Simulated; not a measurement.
# V2Zr2Si2, r2SCAN: a self-consistent calculation at fixed positions

Program: an electronic-structure code (development build), plane waves with its own PAW datasets. The cell matches entry 9008332 of the Crystallography Open Database, at 1.024 times its volume per atom.

## Input

Lengths are in Å, energies in eV and positions fractional. Keys for the starting density, mixing and convergence are left out.

```yaml
crystal:
  lattice:
    - [3.724794, 0.0, 0.0]
    - [0.0, 3.724794, 0.0]
    - [0.0, 0.0, 7.270153]
  atoms:
    - { symbol: V, position: [0.0, 0.0, 0.0] }
    - { symbol: V, position: [0.5, 0.5, 0.0] }
    - { symbol: Zr, position: [0.5, 0.0, 0.64] }
    - { symbol: Zr, position: [0.0, 0.5, 0.36] }
    - { symbol: Si, position: [0.5, 0.0, 0.255] }
    - { symbol: Si, position: [0.0, 0.5, 0.745] }
kpoints:
  mp_grid: { grid: [5, 5, 3], shift: [0.5, 0.5, 0.0] }
magnetization:
  spin_polarized: false
scf:
  occupations: { method: gaussian, width: 0.0954 }
  lower_state_search: "off"
hamiltonian:
  pseudopotentials: { kind: paw }
  xc: r2scan
basis:
  ecutwfc: 500
```

## Result

- Free energy: -15507.0467 eV per cell, -2584.5078 eV per atom (its zero depends on the PAW datasets)
- Energy extrapolated to zero smearing: -15507.0325 eV per cell
- Valence electrons: 58
- k-points at the start of the run: 12
- Spin: not polarised

Electrons near each atom are the smooth valence density's integral over a sphere (radii in Å: V 1.40, Zr 1.40, Si 1.40). The spheres may overlap, only waves up to 11 Å⁻¹ are summed, and the values aren't ionic charges.

| Atom | Electrons |
|---|---|
| V 1 | 12.29 |
| V 2 | 12.29 |
| Zr 3 | 10.04 |
| Zr 4 | 10.04 |
| Si 5 | 3.70 |
| Si 6 | 3.70 |

Long-wave Fourier components of the smooth valence density, as its integral over the cell times exp(-iG·r), in electrons:

| h k l | d, Å | Re | Im |
|---|---|---|---|
| 0 0 1 | 7.270 | 10.3 | 0.00 |
| 0 0 2 | 3.635 | 12.8 | 0.00 |
| 0 1 1 | 3.315 | 0.00 | 7.31 |
| 0 1 -1 | 3.315 | 0.00 | -7.31 |
| 1 0 1 | 3.315 | 0.00 | -7.31 |
| 1 0 -1 | 3.315 | 0.00 | 7.31 |
| 1 1 0 | 2.634 | 3.62 | 0.00 |
| 1 -1 0 | 2.634 | 3.62 | 0.00 |
| 0 1 2 | 2.602 | 0.00 | -9.42 |
| 0 1 -2 | 2.602 | 0.00 | 9.42 |
| 1 0 2 | 2.602 | 0.00 | 9.42 |
| 1 0 -2 | 2.602 | 0.00 | -9.42 |
| 1 1 1 | 2.476 | 19.9 | 0.00 |
| 1 1 -1 | 2.476 | 19.9 | 0.00 |

This state isn't known to be the ground state.
